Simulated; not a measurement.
# PS2, CAM-B3LYP: a self-consistent calculation at fixed positions

Program: an electronic-structure code (development build), plane waves with its own PAW datasets. The system is an isolated atom, molecule or cluster in a periodic box.

## Input

Lengths are in Å, energies in eV and positions fractional. Keys for the starting density, mixing and convergence are left out.

```yaml
crystal:
  lattice:
    - [12.714441, 0.0, 0.0]
    - [0.0, 10.756786, 0.0]
    - [0.0, 0.0, 10.073609]
  atoms:
    - { symbol: P, position: [0.514640854, 0.444567784, 0.458629771], spin: 0.3333 }
    - { symbol: S, position: [0.37396863, 0.499846671, 0.527505106], spin: 0.3333 }
    - { symbol: S, position: [0.62603137, 0.555432216, 0.541370229], spin: 0.3333 }
kpoints:
  mp_grid: { grid: [1, 1, 1], shift: [0, 0, 0] }
magnetization:
  spin_polarized: true
scf:
  occupations: { method: fermi_dirac, width: 0.0106 }
hamiltonian:
  pseudopotentials: { kind: paw }
  xc: cam_b3lyp
basis:
  ecutwfc: 420
```

## Result

- Free energy: -2571.9357 eV per cell, -857.3119 eV per atom (its zero depends on the PAW datasets)
- Energy extrapolated to zero smearing: -2571.9357 eV per cell
- Valence electrons: 17
- k-points at the start of the run: 1
- Spin: collinear
- Total spin moment of the cell: about 1.0 μB

Electrons near each atom are the smooth valence density's integral over a sphere (radii in Å: P 1.39, S 1.32). The spheres may overlap, only waves up to 11 Å⁻¹ are summed, and the values aren't ionic charges. The spin moments are the program's own, from other spheres that don't overlap.

| Atom | Electrons | Spin moment, μB |
|---|---|---|
| P 1 | 4.72 | 0.01 |
| S 2 | 5.29 | 0.06 |
| S 3 | 5.17 | 0.40 |

Long-wave Fourier components of the smooth valence density, as its integral over the cell times exp(-iG·r), in electrons:

| h k l | d, Å | Re | Im |
|---|---|---|---|
| 1 0 0 | 12.714 | -12.7 | 0.29 |
| 0 1 0 | 10.757 | -15.2 | 0.36 |
| 0 0 1 | 10.074 | -15.2 | 1.25 |
| 1 1 0 | 8.212 | 10.1 | 0.12 |
| 1 -1 0 | 8.212 | 12.5 | -0.18 |
| 1 0 1 | 7.896 | 11.1 | -0.73 |
| 1 0 -1 | 7.896 | 11.5 | 0.37 |
| 0 1 1 | 7.353 | 12.8 | -1.54 |
| 0 1 -1 | 7.353 | 14.4 | 0.83 |
| 1 1 1 | 6.365 | -8.21 | 0.09 |
| 1 1 -1 | 6.365 | -9.85 | -0.39 |
| 1 -1 1 | 6.365 | -11.6 | 0.91 |
| 1 -1 -1 | 6.365 | -10.7 | -0.80 |
| 2 0 0 | 6.357 | 3.63 | -0.53 |

This state isn't known to be the ground state.
